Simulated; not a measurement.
# Ag2S6Ta2, a composed functional: a self-consistent calculation at fixed positions

Program: an electronic-structure code (development build), plane waves with its own PAW datasets. The cell is strained, with displaced atoms. It was generated, and needn't be a real material.

## Input

Lengths are in Å, energies in eV and positions fractional. Keys for the starting density, mixing and convergence are left out.

```yaml
crystal:
  lattice:
    - [3.383564, 0.002937, -0.04262]
    - [1.685666, -7.088097, -0.045669]
    - [0.097836, -0.026847, -7.69886]
  atoms:
    - { symbol: Ag, position: [0.972148, 0.019192, 0.742774] }
    - { symbol: Ag, position: [0.022525, 0.975839, 0.217919] }
    - { symbol: S, position: [0.84994, 0.240393, 0.031762] }
    - { symbol: S, position: [0.056789, 0.807359, 0.517512] }
    - { symbol: S, position: [0.684873, 0.628906, 0.851123] }
    - { symbol: S, position: [0.349914, 0.35479, 0.332945] }
    - { symbol: Ta, position: [0.274074, 0.484519, 0.010853] }
    - { symbol: Ta, position: [0.747761, 0.527867, 0.477759] }
    - { symbol: S, position: [0.631924, 0.687596, 0.181884] }
    - { symbol: S, position: [0.341151, 0.305502, 0.70316] }
kpoints:
  mp_grid: { grid: [3, 2, 1], shift: [0, 0, 0] }
magnetization:
  spin_polarized: false
scf:
  occupations: { method: fermi_dirac, width: 0.0458 }
hamiltonian:
  pseudopotentials: { kind: paw }
  xc:
    exchange: pbe
    correlation: pbe
    exx: { coeff: 0.15, omega: 0.104 }
basis:
  ecutwfc: 420
```

## Result

The hybrid ran on the mesh above. Its free energy and density were then corrected to a 6×3×3 mesh, by adding the change that a PBE run showed between the two meshes.

- Free energy: -40469.1217 eV per cell, -4046.9122 eV per atom (its zero depends on the PAW datasets)
- Valence electrons: 100
- k-points at the start of the run: 4
- Spin: not polarised

Electrons near each atom are the smooth valence density's integral over a sphere (radii in Å: Ag 1.40, S 1.32, Ta 1.40). The spheres may overlap, only waves up to 11 Å⁻¹ are summed, and the values aren't ionic charges.

| Atom | Electrons |
|---|---|
| Ag 1 | 18.08 |
| Ag 2 | 18.08 |
| S 3 | 5.62 |
| S 4 | 5.47 |
| S 5 | 5.61 |
| S 6 | 5.59 |
| Ta 7 | 11.48 |
| Ta 8 | 11.08 |
| S 9 | 5.52 |
| S 10 | 5.28 |

Long-wave Fourier components of the smooth valence density, as its integral over the cell times exp(-iG·r), in electrons:

| h k l | d, Å | Re | Im |
|---|---|---|---|
| 0 0 1 | 7.697 | 3.91 | -2.54 |
| 0 1 0 | 7.089 | 4.12 | 0.64 |
| 0 1 1 | 5.233 | 5.54 | -1.62 |
| 0 1 -1 | 5.197 | -5.18 | -6.64 |
| 0 0 2 | 3.848 | -13.4 | -6.25 |
| 0 2 0 | 3.545 | 30.0 | 1.23 |
| 0 1 2 | 3.392 | -35.5 | -8.80 |
| 0 1 -2 | 3.372 | -35.6 | 11.5 |
| 1 0 0 | 3.292 | 23.3 | 1.93 |
| 1 1 0 | 3.289 | 25.6 | 1.43 |
| 0 2 1 | 3.228 | 9.38 | -2.54 |
| 0 2 -1 | 3.211 | -5.85 | -1.75 |
| 1 1 1 | 3.054 | 2.09 | 4.49 |
| 1 0 1 | 3.052 | -3.02 | -5.34 |

This state isn't known to be the ground state.
